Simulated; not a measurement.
# Ba2Ag2Bi2, PBE: a self-consistent calculation at fixed positions

Program: an electronic-structure code (development build), plane waves with its own PAW datasets. The cell is strained, with displaced atoms. It was generated, and needn't be a real material.

## Input

Lengths are in Å, energies in eV and positions fractional. Keys for the starting density, mixing and convergence are left out.

```yaml
crystal:
  lattice:
    - [4.854763, -0.018554, 0.040281]
    - [-2.443449, 4.278394, -0.033946]
    - [0.074372, -0.029433, 9.087397]
  atoms:
    - { symbol: Ba, position: [0.042294, 0.032363, 0.012213] }
    - { symbol: Ba, position: [0.954521, 0.910036, 0.538932] }
    - { symbol: Ag, position: [0.264502, 0.61473, 0.235923] }
    - { symbol: Ag, position: [0.649893, 0.400311, 0.717412] }
    - { symbol: Bi, position: [0.313711, 0.631407, 0.708476] }
    - { symbol: Bi, position: [0.656809, 0.282869, 0.248487] }
kpoints:
  mp_grid: { grid: [4, 4, 2], shift: [0.5, 0.0, 0.5] }
magnetization:
  spin_polarized: false
scf:
  occupations: { method: fermi_dirac }
  lower_state_search: "off"
hamiltonian:
  pseudopotentials: { kind: paw }
  xc: pbe
basis:
  ecutwfc: 420
```

## Result

- Free energy: -51874.8301 eV per cell, -8645.8050 eV per atom (its zero depends on the PAW datasets)
- Energy extrapolated to zero smearing: -51874.8242 eV per cell
- Valence electrons: 88
- k-points at the start of the run: 16
- Spin: not polarised

Electrons near each atom are the smooth valence density's integral over a sphere (radii in Å: Ba 1.40, Ag 1.40, Bi 1.40). The spheres may overlap, only waves up to 11 Å⁻¹ are summed, and the values aren't ionic charges.

| Atom | Electrons |
|---|---|
| Ba 1 | 7.37 |
| Ba 2 | 7.49 |
| Ag 3 | 18.14 |
| Ag 4 | 18.31 |
| Bi 5 | 13.18 |
| Bi 6 | 13.02 |

Long-wave Fourier components of the smooth valence density, as the integral over the cell of the density times exp(-iG·r), in electrons:

| h k l | d, Å | Re | Im |
|---|---|---|---|
| 0 0 1 | 9.086 | -5.33 | 0.62 |
| 0 0 2 | 4.543 | -39.5 | -18.6 |
| 0 1 0 | 4.269 | -23.3 | 0.39 |
| 1 -1 0 | 4.234 | -10.1 | -2.66 |
| 1 0 0 | 4.206 | -9.84 | -3.70 |
| 0 1 -1 | 3.873 | 3.59 | 1.52 |
| 1 -1 1 | 3.863 | 11.0 | 15.1 |
| 0 1 1 | 3.854 | 4.30 | -7.48 |
| 1 0 1 | 3.833 | -6.66 | -8.45 |
| 1 -1 -1 | 3.812 | -10.1 | -9.75 |
| 1 0 -1 | 3.801 | 12.1 | 0.69 |
| 1 -1 2 | 3.125 | 22.7 | 0.76 |
| 0 1 -2 | 3.121 | 29.9 | -4.39 |
| 1 0 2 | 3.104 | 20.5 | 5.57 |

This state isn't known to be the ground state.
